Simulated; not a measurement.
# K2PtSe2, PBEsol: a self-consistent calculation at fixed positions

Program: an electronic-structure code (development build), plane waves with its own PAW datasets. The cell is a known structure type with other elements put in, at an estimated volume. It was generated, and needn't be a real material.

## Input

Lengths are in Å, energies in eV and positions fractional. Keys for the starting density, mixing and convergence are left out.

```yaml
crystal:
  lattice:
    - [0.0, 0.0, 3.628768]
    - [4.735593, -3.578228, 1.814384]
    - [4.735593, 3.578228, -1.814384]
  atoms:
    - { symbol: K, position: [0.5, 0.692, 0.692] }
    - { symbol: K, position: [0.5, 0.308, 0.308] }
    - { symbol: Pt, position: [0.0, 0.0, 0.0] }
    - { symbol: Se, position: [0.716, 0.784, 0.216] }
    - { symbol: Se, position: [0.284, 0.216, 0.784] }
kpoints:
  mp_grid: { grid: [6, 3, 3], shift: [0.5, 0.0, 0.0] }
magnetization:
  spin_polarized: false
scf:
  occupations: { method: fermi_dirac, width: 0.0164 }
  lower_state_search: "off"
hamiltonian:
  pseudopotentials: { kind: paw }
  xc: pbesol
basis:
  ecutwfc: 420
```

## Result

- Free energy: -26268.5485 eV per cell, -5253.7097 eV per atom (its zero depends on the PAW datasets)
- Energy extrapolated to zero smearing: -26268.5485 eV per cell
- Valence electrons: 68
- k-points at the start of the run: 18
- Spin: not polarised

Electrons near each atom are the smooth valence density's integral over a sphere (radii in Å: K 1.40, Pt 1.40, Se 1.40). The spheres may overlap, only waves up to 11 Å⁻¹ are summed, and the values aren't ionic charges.

| Atom | Electrons |
|---|---|
| K 1 | 7.87 |
| K 2 | 7.87 |
| Pt 3 | 17.31 |
| Se 4 | 15.31 |
| Se 5 | 15.31 |

Long-wave Fourier components of the smooth valence density, as its integral over the cell times exp(-iG·r), in electrons:

| h k l | d, Å | Re | Im |
|---|---|---|---|
| 0 0 1 | 5.710 | 16.3 | 0.00 |
| 0 1 0 | 5.710 | 16.3 | 0.00 |
| 0 1 1 | 4.736 | 31.4 | 0.00 |
| 0 1 -1 | 3.578 | 2.03 | 0.00 |
| 1 0 -1 | 3.389 | -7.55 | 0.00 |
| 1 1 0 | 3.389 | -7.55 | 0.00 |
| 1 0 0 | 3.236 | -3.86 | 0.00 |
| 1 1 -1 | 3.236 | -3.86 | 0.00 |
| 0 1 2 | 2.889 | 23.4 | 0.00 |
| 0 2 1 | 2.889 | 23.4 | 0.00 |
| 0 0 2 | 2.855 | -16.0 | 0.00 |
| 0 2 0 | 2.855 | -16.0 | 0.00 |
| 1 0 -2 | 2.672 | 12.2 | 0.00 |
| 1 1 1 | 2.672 | 12.2 | 0.00 |

This state isn't known to be the ground state.
